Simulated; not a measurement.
# Li2Br4Cs2, a composed functional: a self-consistent calculation at fixed positions

Program: an electronic-structure code (development build), plane waves with its own PAW datasets. The cell is a known structure type with other elements put in, at an estimated volume. It was generated, and needn't be a real material.

## Input

Lengths are in Å, energies in eV and positions fractional. Keys for the starting density, mixing and convergence are left out.

```yaml
crystal:
  lattice:
    - [0.0, 4.478209, 0.0]
    - [7.757851, -2.239105, 0.0]
    - [0.0, 0.0, -7.854311]
  atoms:
    - { symbol: Li, position: [0.1029, 0.2058, 0.25] }
    - { symbol: Li, position: [0.8971, 0.7942, 0.75] }
    - { symbol: Br, position: [0.0, 0.0, 0.0] }
    - { symbol: Br, position: [0.0, 0.0, 0.5] }
    - { symbol: Br, position: [0.3038, 0.6076, 0.75] }
    - { symbol: Br, position: [0.6962, 0.3924, 0.25] }
    - { symbol: Cs, position: [0.6271, 0.2542, 0.75] }
    - { symbol: Cs, position: [0.3729, 0.7458, 0.25] }
kpoints:
  mp_grid: { grid: [4, 3, 3], shift: [0.0, 0.5, 0.0] }
magnetization:
  spin_polarized: false
scf:
  occupations: { method: gaussian, width: 0.0111 }
  lower_state_search: "off"
hamiltonian:
  pseudopotentials: { kind: paw }
  xc: { exchange: r2scan, correlation: pbesol }
basis:
  ecutwfc: 500
```

## Result

- Free energy: -23015.0194 eV per cell, -2876.8774 eV per atom (its zero depends on the PAW datasets)
- Energy extrapolated to zero smearing: -23015.0194 eV per cell
- Valence electrons: 52
- k-points at the start of the run: 14
- Spin: not polarised

Electrons near each atom are the smooth valence density's integral over a sphere (radii in Å: Li 1.40, Br 1.40, Cs 1.40). The spheres may overlap, only waves up to 11 Å⁻¹ are summed, and the values aren't ionic charges.

| Atom | Electrons |
|---|---|
| Li 1 | 2.60 |
| Li 2 | 2.60 |
| Br 3 | 6.18 |
| Br 4 | 6.18 |
| Br 5 | 6.14 |
| Br 6 | 6.14 |
| Cs 7 | 6.70 |
| Cs 8 | 6.70 |

Long-wave Fourier components of the smooth valence density, as the integral over the cell of the density times exp(-iG·r), in electrons:

| h k l | d, Å | Re | Im |
|---|---|---|---|
| 0 1 0 | 7.758 | 3.80 | 0.00 |
| 0 1 1 | 5.519 | 0.93 | 0.00 |
| 0 1 -1 | 5.519 | -0.93 | 0.00 |
| 1 -1 0 | 4.303 | 2.57 | 0.00 |
| 1 0 0 | 4.303 | 2.57 | 0.00 |
| 0 0 2 | 3.927 | -13.2 | 0.00 |
| 0 2 0 | 3.879 | -2.06 | 0.00 |
| 1 -1 1 | 3.773 | 0.85 | 0.00 |
| 1 -1 -1 | 3.773 | -0.85 | 0.00 |
| 1 0 1 | 3.773 | -0.85 | 0.00 |
| 1 0 -1 | 3.773 | 0.85 | 0.00 |
| 0 1 2 | 3.504 | 12.5 | 0.00 |
| 0 1 -2 | 3.504 | 12.5 | 0.00 |
| 0 2 1 | 3.478 | 4.79 | 0.00 |

This state isn't known to be the ground state.
